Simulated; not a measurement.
# Li4H4RhGa4Sc2, a composed functional: a self-consistent calculation at fixed positions

Program: an electronic-structure code (development build), plane waves with its own PAW datasets. The cell is a stack of two films. It was generated, and needn't be a real material.

## Input

Lengths are in Å, energies in eV and positions fractional. Keys for the starting density, mixing and convergence are left out.

```yaml
crystal:
  lattice:
    - [4.10432, -0.02863, 0.000339]
    - [2.018724, 4.844681, 0.006936]
    - [0.000831, 0.014195, 10.162403]
  atoms:
    - { symbol: Li, position: [0.590929, 0.256865, 0.049653] }
    - { symbol: Li, position: [0.487162, 0.46571, 0.278782] }
    - { symbol: Li, position: [0.779395, 0.89046, 0.372259] }
    - { symbol: Li, position: [0.882036, 0.676391, 0.131885] }
    - { symbol: H, position: [0.301628, 0.846872, 0.35286] }
    - { symbol: H, position: [0.356391, 0.726634, 0.110172] }
    - { symbol: H, position: [0.078199, 0.299603, 0.058327] }
    - { symbol: H, position: [0.008445, 0.419674, 0.298135] }
    - { symbol: Rh, position: [0.18114, 0.078521, 0.200982] }
    - { symbol: Ga, position: [0.615602, 0.7378, 0.558398] }
    - { symbol: Ga, position: [0.442759, 0.076153, 0.784472] }
    - { symbol: Ga, position: [0.051834, 0.876966, 0.88126] }
    - { symbol: Ga, position: [0.23236, 0.511138, 0.657081] }
    - { symbol: Sc, position: [0.771847, 0.448246, 0.883458] }
    - { symbol: Sc, position: [0.904367, 0.158209, 0.557036] }
kpoints:
  mp_grid: { grid: [5, 4, 2], shift: [0.0, 0.0, 0.5] }
magnetization:
  spin_polarized: false
scf:
  occupations: { method: fermi_dirac }
  lower_state_search: "off"
hamiltonian:
  pseudopotentials: { kind: paw }
  xc:
    exchange: { pbe: { weight: 1.0, kappa: 0.782, mu: 0.2774 } }
    correlation: pbesol
basis:
  ecutwfc: 420
```

## Result

- Free energy: -26908.2832 eV per cell, -1793.8855 eV per atom (its zero depends on the PAW datasets)
- Energy extrapolated to zero smearing: -26908.1744 eV per cell
- Valence electrons: 107
- k-points at the start of the run: 20
- Spin: not polarised

Electrons near each atom are the smooth valence density's integral over a sphere (radii in Å: Li 1.40, H 0.66, Rh 1.40, Ga 1.40, Sc 1.40). The spheres may overlap, only waves up to 11 Å⁻¹ are summed, and the values aren't ionic charges.

| Atom | Electrons |
|---|---|
| Li 1 | 2.97 |
| Li 2 | 2.73 |
| Li 3 | 2.98 |
| Li 4 | 2.78 |
| H 5 | 0.63 |
| H 6 | 0.62 |
| H 7 | 0.69 |
| H 8 | 0.62 |
| Rh 9 | 16.18 |
| Ga 10 | 12.21 |
| Ga 11 | 12.25 |
| Ga 12 | 12.16 |
| Ga 13 | 12.21 |
| Sc 14 | 9.62 |
| Sc 15 | 9.52 |

Long-wave Fourier components of the smooth valence density, as its integral over the cell times exp(-iG·r), in electrons:

| h k l | d, Å | Re | Im |
|---|---|---|---|
| 0 0 1 | 10.162 | -0.84 | 20.2 |
| 0 0 2 | 5.081 | -10.4 | -7.98 |
| 0 1 0 | 4.859 | 12.7 | -1.09 |
| 0 1 1 | 4.388 | 1.24 | -13.2 |
| 0 1 -1 | 4.379 | 11.1 | 1.99 |
| 1 0 0 | 3.800 | 4.98 | -7.31 |
| 1 1 0 | 3.762 | 0.04 | -12.0 |
| 1 0 -1 | 3.560 | 11.5 | 0.44 |
| 1 0 1 | 3.558 | 3.94 | -11.3 |
| 1 1 1 | 3.530 | -8.61 | -2.77 |
| 1 1 -1 | 3.527 | 18.6 | 1.58 |
| 0 1 2 | 3.517 | -11.9 | 17.0 |
| 0 1 -2 | 3.507 | -5.11 | 3.08 |
| 0 0 3 | 3.388 | -20.3 | 25.8 |

This state isn't known to be the ground state.
